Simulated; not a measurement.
# Sn2Ba2Zn2, a composed functional: a self-consistent calculation at fixed positions

Program: an electronic-structure code (development build), plane waves with its own PAW datasets. The cell matches entry 1527804 of the Crystallography Open Database, at 1.024 times its volume per atom.

## Input

Lengths are in Å, energies in eV and positions fractional. Keys for the starting density, mixing and convergence are left out.

```yaml
crystal:
  lattice:
    - [2.36828, 4.101977, 0.0]
    - [-2.36828, 4.101977, 0.0]
    - [0.0, 0.0, 9.921675]
  atoms:
    - { symbol: Sn, position: [0.3333, 0.3334, 0.25] }
    - { symbol: Sn, position: [0.6666, 0.6667, 0.75] }
    - { symbol: Ba, position: [0.0, 0.0, 0.0] }
    - { symbol: Ba, position: [0.0, 0.0, 0.5] }
    - { symbol: Zn, position: [0.3333, 0.3334, 0.75] }
    - { symbol: Zn, position: [0.6666, 0.6667, 0.25] }
kpoints:
  mp_grid: { grid: [5, 5, 2], shift: [0.0, 0.0, 0.0] }
magnetization:
  spin_polarized: false
scf:
  occupations: { method: fermi_dirac }
  lower_state_search: "off"
hamiltonian:
  pseudopotentials: { kind: paw }
  xc:
    exchange: { pbe: { weight: 1.0, kappa: 0.635, mu: 0.1356 } }
    correlation: pbe
basis:
  ecutwfc: 420
```

## Result

- Free energy: -30187.0195 eV per cell, -5031.1699 eV per atom (its zero depends on the PAW datasets)
- Energy extrapolated to zero smearing: -30186.9803 eV per cell
- Valence electrons: 72
- k-points at the start of the run: 18
- Spin: not polarised

Electrons near each atom are the smooth valence density's integral over a sphere (radii in Å: Sn 1.40, Ba 1.40, Zn 1.40). The spheres may overlap, only waves up to 11 Å⁻¹ are summed, and the values aren't ionic charges.

| Atom | Electrons |
|---|---|
| Sn 1 | 12.29 |
| Sn 2 | 12.29 |
| Ba 3 | 7.36 |
| Ba 4 | 7.36 |
| Zn 5 | 11.15 |
| Zn 6 | 11.15 |

Long-wave Fourier components of the smooth valence density, as the integral over the cell of the density times exp(-iG·r), in electrons:

| h k l | d, Å | Re | Im |
|---|---|---|---|
| 0 0 2 | 4.961 | -30.4 | 0.00 |
| 0 1 0 | 4.102 | -9.37 | 0.01 |
| 1 0 0 | 4.102 | -9.37 | -0.01 |
| 1 1 0 | 4.102 | -9.35 | 0.00 |
| 0 1 1 | 3.791 | -0.63 | 0.00 |
| 0 1 -1 | 3.791 | 0.63 | 0.00 |
| 1 0 1 | 3.791 | -0.63 | 0.00 |
| 1 0 -1 | 3.791 | 0.63 | 0.00 |
| 1 1 1 | 3.791 | 0.63 | 0.00 |
| 1 1 -1 | 3.791 | -0.63 | 0.00 |
| 0 1 2 | 3.161 | 24.6 | -0.01 |
| 0 1 -2 | 3.161 | 24.6 | -0.01 |
| 1 0 2 | 3.161 | 24.6 | 0.01 |
| 1 0 -2 | 3.161 | 24.6 | 0.01 |

This state isn't known to be the ground state.
